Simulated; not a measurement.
# GeLiAl, a composed functional: a self-consistent calculation at fixed positions

Program: an electronic-structure code (development build), plane waves with its own PAW datasets. The cell is a known structure type with other elements put in, at an estimated volume, with no exact symmetry. It was generated, and needn't be a real material.

## Input

Lengths are in Å, energies in eV and positions fractional. Keys for the starting density, mixing and convergence are left out.

```yaml
crystal:
  lattice:
    - [-0.04511854, 2.98477756, 2.9768083]
    - [3.04281256, -0.07321171, 3.00490147]
    - [2.99455019, 2.96460836, -0.02494934]
  atoms:
    - { symbol: Ge, position: [0.516548, 0.515457, 0.510214] }
    - { symbol: Li, position: [0.858187, 0.745309, 0.693682] }
    - { symbol: Al, position: [0.289103, 0.151587, 0.269005] }
kpoints:
  mp_grid: { grid: [5, 5, 5], shift: [0.0, 0.5, 0.5] }
magnetization:
  spin_polarized: true
scf:
  occupations: { method: fermi_dirac }
hamiltonian:
  pseudopotentials: { kind: paw }
  xc:
    exchange: { pbe: { weight: 1.0, kappa: 0.704, mu: 0.1838 } }
    correlation: { pbe: 1.0 }
basis:
  ecutwfc: 420
```

## Result

- Free energy: -5012.1268 eV per cell, -1670.7089 eV per atom (its zero depends on the PAW datasets)
- Energy extrapolated to zero smearing: -5012.1219 eV per cell
- Valence electrons: 20
- k-points at the start of the run: 63
- Spin: collinear, with every site's spin moment under 0.01 μB

Electrons near each atom are the smooth valence density's integral over a sphere (radii in Å: Ge 1.40, Li 1.40, Al 1.40). The spheres may overlap, only waves up to 11 Å⁻¹ are summed, and the values aren't ionic charges.

| Atom | Electrons |
|---|---|
| Ge 1 | 13.19 |
| Li 2 | 2.96 |
| Al 3 | 2.08 |

Long-wave Fourier components of the smooth valence density, as the integral over the cell of the density times exp(-iG·r), in electrons:

| h k l | d, Å | Re | Im |
|---|---|---|---|
| 0 1 0 | 3.543 | -10.2 | 2.38 |
| 1 0 0 | 3.499 | -9.43 | 1.82 |
| 0 0 1 | 3.469 | -11.3 | 1.76 |
| 1 1 1 | 3.430 | -10.8 | 1.58 |
| 0 1 1 | 3.040 | 7.50 | -2.55 |
| 1 0 1 | 3.010 | 7.41 | -0.85 |
| 1 1 0 | 3.003 | 7.64 | -0.98 |
| 1 -1 0 | 2.173 | 8.77 | -0.98 |
| 0 1 -1 | 2.145 | 8.97 | -0.83 |
| 1 2 1 | 2.137 | 8.53 | -3.17 |
| 1 0 -1 | 2.136 | 8.34 | -1.60 |
| 2 1 1 | 2.107 | 7.83 | -3.96 |
| 1 1 2 | 2.107 | 8.67 | -2.36 |
| 0 2 1 | 1.849 | -5.81 | 0.37 |

This state isn't known to be the ground state.
